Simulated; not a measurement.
# Cl6Br2SbI3Ga, PBE: a self-consistent calculation at fixed positions

Program: an electronic-structure code (development build), plane waves with its own PAW datasets. The cell is a crystal's, with a point defect. It was generated, and needn't be a real material.

## Input

Lengths are in Å, energies in eV and positions fractional. Keys for the starting density, mixing and convergence are left out.

```yaml
crystal:
  lattice:
    - [7.265543, -0.095022, -0.065934]
    - [1.039071, 7.091602, -0.009101]
    - [0.890947, 0.117098, 7.670089]
  atoms:
    - { symbol: Cl, position: [0.721194, 0.696476, 0.441507] }
    - { symbol: Cl, position: [0.289213, 0.339169, 0.526201] }
    - { symbol: Cl, position: [0.831965, 0.216518, 0.529269] }
    - { symbol: Cl, position: [0.14774, 0.752886, 0.538803] }
    - { symbol: Br, position: [0.503804, 0.22593, 0.900257] }
    - { symbol: Br, position: [0.479058, 0.739752, 0.123836] }
    - { symbol: Sb, position: [0.027116, 0.467916, 0.518381] }
    - { symbol: I, position: [0.661345, 0.203914, 0.167779] }
    - { symbol: I, position: [0.351109, 0.755361, 0.831372] }
    - { symbol: I, position: [0.016141, 0.993113, 0.959121] }
    - { symbol: Cl, position: [0.114909, 0.431167, 0.189485] }
    - { symbol: Cl, position: [0.976652, 0.521797, 0.780503] }
    - { symbol: Ga, position: [0.302597, 0.045386, 0.313689] }
kpoints:
  mp_grid: { grid: [3, 3, 3], shift: [0.5, 0.5, 0.5] }
magnetization:
  spin_polarized: false
scf:
  occupations: { method: fermi_dirac }
hamiltonian:
  pseudopotentials: { kind: paw }
  xc: pbe
basis:
  ecutwfc: 420
```

## Result

- Free energy: -44849.7752 eV per cell, -3449.9827 eV per atom (its zero depends on the PAW datasets)
- Energy extrapolated to zero smearing: -44849.6817 eV per cell
- Valence electrons: 135
- k-points at the start of the run: 14
- Spin: not polarised

Electrons near each atom are the smooth valence density's integral over a sphere (radii in Å: Cl 1.28, Br 1.40, Sb 1.40, I 1.40, Ga 1.40). The spheres may overlap, only waves up to 11 Å⁻¹ are summed, and the values aren't ionic charges.

| Atom | Electrons |
|---|---|
| Cl 1 | 6.13 |
| Cl 2 | 6.56 |
| Cl 3 | 6.19 |
| Cl 4 | 6.30 |
| Br 5 | 6.04 |
| Br 6 | 6.04 |
| Sb 7 | 13.90 |
| I 8 | 15.00 |
| I 9 | 14.99 |
| I 10 | 15.00 |
| Cl 11 | 6.18 |
| Cl 12 | 6.49 |
| Ga 13 | 11.60 |

Long-wave Fourier components of the smooth valence density, as its integral over the cell times exp(-iG·r), in electrons:

| h k l | d, Å | Re | Im |
|---|---|---|---|
| 0 0 1 | 7.678 | 0.54 | -4.60 |
| 1 0 0 | 7.165 | 10.5 | -17.5 |
| 0 1 0 | 7.104 | 3.30 | -5.52 |
| 1 0 1 | 5.530 | -4.58 | 14.3 |
| 1 1 0 | 5.407 | 6.09 | -4.09 |
| 0 1 1 | 5.258 | 3.76 | -7.44 |
| 0 1 -1 | 5.171 | 44.2 | 12.9 |
| 1 0 -1 | 4.988 | -21.9 | -7.67 |
| 1 -1 0 | 4.746 | -27.9 | 0.04 |
| 1 1 1 | 4.622 | 33.3 | 13.1 |
| 1 1 -1 | 4.244 | 29.4 | -8.15 |
| 1 -1 1 | 4.144 | -1.04 | -1.52 |
| 1 -1 -1 | 3.938 | 15.0 | 1.75 |
| 0 0 2 | 3.839 | 10.8 | 6.81 |

This state isn't known to be the ground state.
